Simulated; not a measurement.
# Br4Cu4Se4Hg4, PBEsol: a self-consistent calculation at fixed positions

Program: an electronic-structure code (development build), plane waves with its own PAW datasets. The cell is a slab in vacuum. It was generated, and needn't be a real material.

## Input

Lengths are in Å, energies in eV and positions fractional. Keys for the starting density, mixing and convergence are left out.

```yaml
crystal:
  lattice:
    - [4.217163, 0.0, 0.0]
    - [-0.127684, 9.183556, 0.0]
    - [0.0, 0.0, 25.8230799]
  atoms:
    - { symbol: Br, position: [0.984154, 0.459662, 0.4637556] }
    - { symbol: Br, position: [0.940547, 0.56657, 0.66958583] }
    - { symbol: Cu, position: [0.99555, 0.217962, 0.40015611] }
    - { symbol: Cu, position: [0.960869, 0.227329, 0.53598132] }
    - { symbol: Cu, position: [0.9548, 0.803239, 0.60177209] }
    - { symbol: Cu, position: [0.000573, 0.782913, 0.33008001] }
    - { symbol: Br, position: [0.9621, 0.03353, 0.46560781] }
    - { symbol: Br, position: [0.941418, 0.00952, 0.66991999] }
    - { symbol: Se, position: [0.485826, 0.751291, 0.37074946] }
    - { symbol: Se, position: [0.427627, 0.773677, 0.56854172] }
    - { symbol: Se, position: [0.439582, 0.260138, 0.56731208] }
    - { symbol: Se, position: [0.496463, 0.235775, 0.36161013] }
    - { symbol: Hg, position: [0.471262, 0.790859, 0.46422131] }
    - { symbol: Hg, position: [0.421673, 0.242939, 0.66991754] }
    - { symbol: Hg, position: [0.488069, 0.515714, 0.36525655] }
    - { symbol: Hg, position: [0.416693, 0.508911, 0.56791424] }
kpoints:
  mp_grid: { grid: [4, 2, 1], shift: [0.0, 0.0, 0.0] }
magnetization:
  spin_polarized: false
scf:
  occupations: { method: fermi_dirac }
hamiltonian:
  pseudopotentials: { kind: paw }
  xc: pbesol
basis:
  ecutwfc: 420
efield:
  axis: 3
  dipole_correction: true
```

## Result

- Free energy: -113669.0474 eV per cell, -7104.3155 eV per atom (its zero depends on the PAW datasets)
- Energy extrapolated to zero smearing: -113668.9753 eV per cell
- Valence electrons: 248
- k-points at the start of the run: 6
- Spin: not polarised

Electrons near each atom are the smooth valence density's integral over a sphere (radii in Å: Br 1.40, Cu 1.40, Se 1.40, Hg 1.40). The spheres may overlap, only waves up to 11 Å⁻¹ are summed, and the values aren't ionic charges.

| Atom | Electrons |
|---|---|
| Br 1 | 6.01 |
| Br 2 | 5.93 |
| Cu 3 | 18.57 |
| Cu 4 | 18.61 |
| Cu 5 | 18.56 |
| Cu 6 | 18.31 |
| Br 7 | 6.10 |
| Br 8 | 5.98 |
| Se 9 | 15.55 |
| Se 10 | 15.21 |
| Se 11 | 15.38 |
| Se 12 | 15.06 |
| Hg 13 | 18.56 |
| Hg 14 | 18.39 |
| Hg 15 | 18.80 |
| Hg 16 | 18.73 |

Long-wave Fourier components of the smooth valence density, as the integral over the cell of the density times exp(-iG·r), in electrons:

| h k l | d, Å | Re | Im |
|---|---|---|---|
| 0 0 1 | 25.823 | -188 | -7.23 |
| 0 0 2 | 12.912 | 57.5 | 6.07 |
| 0 1 0 | 9.184 | -12.6 | 0.51 |
| 0 1 1 | 8.653 | 26.6 | 4.73 |
| 0 1 -1 | 8.653 | -6.98 | -4.28 |
| 0 0 3 | 8.608 | 48.6 | 9.72 |
| 0 1 2 | 7.484 | -13.3 | -5.40 |
| 0 1 -2 | 7.484 | 8.28 | 1.06 |
| 0 0 4 | 6.456 | -71.8 | -36.7 |
| 0 1 3 | 6.280 | -18.2 | -0.99 |
| 0 1 -3 | 6.280 | 5.69 | 9.74 |
| 0 1 4 | 5.281 | 33.4 | 11.8 |
| 0 1 -4 | 5.281 | -9.42 | -22.6 |
| 0 0 5 | 5.165 | 33.8 | 58.0 |

This state isn't known to be the ground state.
